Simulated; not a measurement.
# Te4FeS7, a composed functional: a self-consistent calculation at fixed positions

Program: an electronic-structure code (development build), plane waves with its own PAW datasets. The cell is a known structure type with other elements put in, then strained and with its atoms displaced. It was generated, and needn't be a real material.

## Input

Lengths are in Å, energies in eV and positions fractional. Keys for the starting density, mixing and convergence are left out.

```yaml
crystal:
  lattice:
    - [0.023644, 4.157057, 0.052616]
    - [6.474209, -2.040506, 0.023065]
    - [2.895608, -0.134347, -11.947774]
  atoms:
    - { symbol: Te, position: [0.199578, 0.244892, 0.097315] }
    - { symbol: Te, position: [0.935387, 0.785423, 0.93904] }
    - { symbol: Te, position: [0.327964, 0.606703, 0.315376] }
    - { symbol: Te, position: [0.646534, 0.349726, 0.676836] }
    - { symbol: Fe, position: [0.013914, 0.969938, 0.495265] }
    - { symbol: S, position: [0.953737, 0.91637, 0.300978] }
    - { symbol: S, position: [0.054358, 0.083827, 0.716812] }
    - { symbol: S, position: [0.260584, 0.507479, 0.864198] }
    - { symbol: S, position: [0.715683, 0.483734, 0.143545] }
    - { symbol: S, position: [0.295839, 0.682874, 0.570872] }
    - { symbol: S, position: [0.593514, 0.273537, 0.435971] }
    - { symbol: S, position: [0.468291, 0.020071, 0.967618] }
kpoints:
  mp_grid: { grid: [5, 3, 2], shift: [0.0, 0.0, 0.5] }
magnetization:
  spin_polarized: false
scf:
  occupations: { method: fermi_dirac }
  lower_state_search: "off"
hamiltonian:
  pseudopotentials: { kind: paw }
  xc: { exchange: r2scan, correlation: pbe }
basis:
  ecutwfc: 500
```

## Result

- Free energy: -38796.5488 eV per cell, -3233.0457 eV per atom (its zero depends on the PAW datasets)
- Energy extrapolated to zero smearing: -38796.4187 eV per cell
- Valence electrons: 122
- k-points at the start of the run: 15
- Spin: not polarised

Electrons near each atom are the smooth valence density's integral over a sphere (radii in Å: Te 1.40, Fe 1.40, S 1.32). The spheres may overlap, only waves up to 11 Å⁻¹ are summed, and the values aren't ionic charges.

| Atom | Electrons |
|---|---|
| Te 1 | 13.86 |
| Te 2 | 13.84 |
| Te 3 | 13.72 |
| Te 4 | 13.70 |
| Fe 5 | 14.90 |
| S 6 | 5.10 |
| S 7 | 5.14 |
| S 8 | 5.01 |
| S 9 | 5.19 |
| S 10 | 5.06 |
| S 11 | 5.04 |
| S 12 | 5.24 |

Long-wave Fourier components of the smooth valence density, as its integral over the cell times exp(-iG·r), in electrons:

| h k l | d, Å | Re | Im |
|---|---|---|---|
| 0 0 1 | 11.967 | -2.30 | -2.44 |
| 0 1 0 | 6.314 | -0.29 | -1.43 |
| 0 1 1 | 6.199 | 0.90 | 2.98 |
| 0 0 2 | 5.983 | 12.2 | -0.51 |
| 0 1 -1 | 5.123 | -9.52 | -4.10 |
| 0 1 2 | 4.943 | -6.28 | 11.5 |
| 0 0 3 | 3.989 | 10.0 | 1.73 |
| 1 0 0 | 3.968 | 12.7 | -11.1 |
| 1 -1 0 | 3.928 | 24.1 | -11.3 |
| 0 1 -2 | 3.919 | 49.7 | 3.06 |
| 1 -1 -1 | 3.841 | -11.8 | 4.66 |
| 1 0 1 | 3.821 | -12.1 | -2.33 |
| 0 1 3 | 3.785 | -44.8 | 2.35 |
| 1 0 -1 | 3.714 | 16.7 | -3.69 |

This state isn't known to be the ground state.
